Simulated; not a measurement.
# PbAg5, a composed functional: a self-consistent calculation at fixed positions

Program: an electronic-structure code (development build), plane waves with its own PAW datasets. The cell is a known structure type with other elements put in, at an estimated volume. It was generated, and needn't be a real material.

## Input

Lengths are in Å, energies in eV and positions fractional. Keys for the starting density, mixing and convergence are left out.

```yaml
crystal:
  lattice:
    - [5.70304, 0.0, 0.0]
    - [-2.85152, 4.938979, 0.0]
    - [0.0, 0.0, 4.396547]
  atoms:
    - { symbol: Pb, position: [0.0, 0.0, 0.0] }
    - { symbol: Ag, position: [0.3333, 0.6667, 0.0] }
    - { symbol: Ag, position: [0.6666, 0.3333, 0.0] }
    - { symbol: Ag, position: [0.5, 0.0, 0.5] }
    - { symbol: Ag, position: [0.5, 0.5, 0.5] }
    - { symbol: Ag, position: [0.0, 0.5, 0.5] }
kpoints:
  mp_grid: { grid: [4, 4, 4], shift: [0.0, 0.0, 0.5] }
magnetization:
  spin_polarized: false
scf:
  occupations: { method: cold, width: 0.0384 }
  lower_state_search: "off"
hamiltonian:
  pseudopotentials: { kind: paw }
  xc: { exchange: r2scan, correlation: pbesol }
basis:
  ecutwfc: 500
```

## Result

- Free energy: -49997.0796 eV per cell, -8332.8466 eV per atom (its zero depends on the PAW datasets)
- Energy extrapolated to zero smearing: -49997.0797 eV per cell
- Valence electrons: 109
- k-points at the start of the run: 14
- Spin: not polarised

Electrons near each atom are the smooth valence density's integral over a sphere (radii in Å: Pb 1.40, Ag 1.40). The spheres may overlap, only waves up to 11 Å⁻¹ are summed, and the values aren't ionic charges.

| Atom | Electrons |
|---|---|
| Pb 1 | 11.85 |
| Ag 2 | 18.15 |
| Ag 3 | 18.15 |
| Ag 4 | 18.15 |
| Ag 5 | 18.15 |
| Ag 6 | 18.15 |

Long-wave Fourier components of the smooth valence density, as its integral over the cell times exp(-iG·r), in electrons:

| h k l | d, Å | Re | Im |
|---|---|---|---|
| 0 1 0 | 4.939 | -21.6 | 0.00 |
| 1 0 0 | 4.939 | -21.6 | -0.01 |
| 1 -1 0 | 4.939 | -21.6 | -0.01 |
| 0 0 1 | 4.396 | -5.43 | 0.00 |
| 0 1 1 | 3.284 | 8.17 | 0.00 |
| 0 1 -1 | 3.284 | 8.17 | 0.00 |
| 1 0 1 | 3.284 | 8.16 | 0.00 |
| 1 0 -1 | 3.284 | 8.16 | 0.00 |
| 1 -1 1 | 3.284 | 8.16 | 0.00 |
| 1 -1 -1 | 3.284 | 8.16 | 0.00 |
| 1 1 0 | 2.852 | 19.2 | 0.01 |
| 1 -2 0 | 2.852 | 19.2 | 0.01 |
| 2 -1 0 | 2.852 | 19.2 | 0.02 |
| 0 2 0 | 2.470 | 27.3 | 0.00 |

This state isn't known to be the ground state.
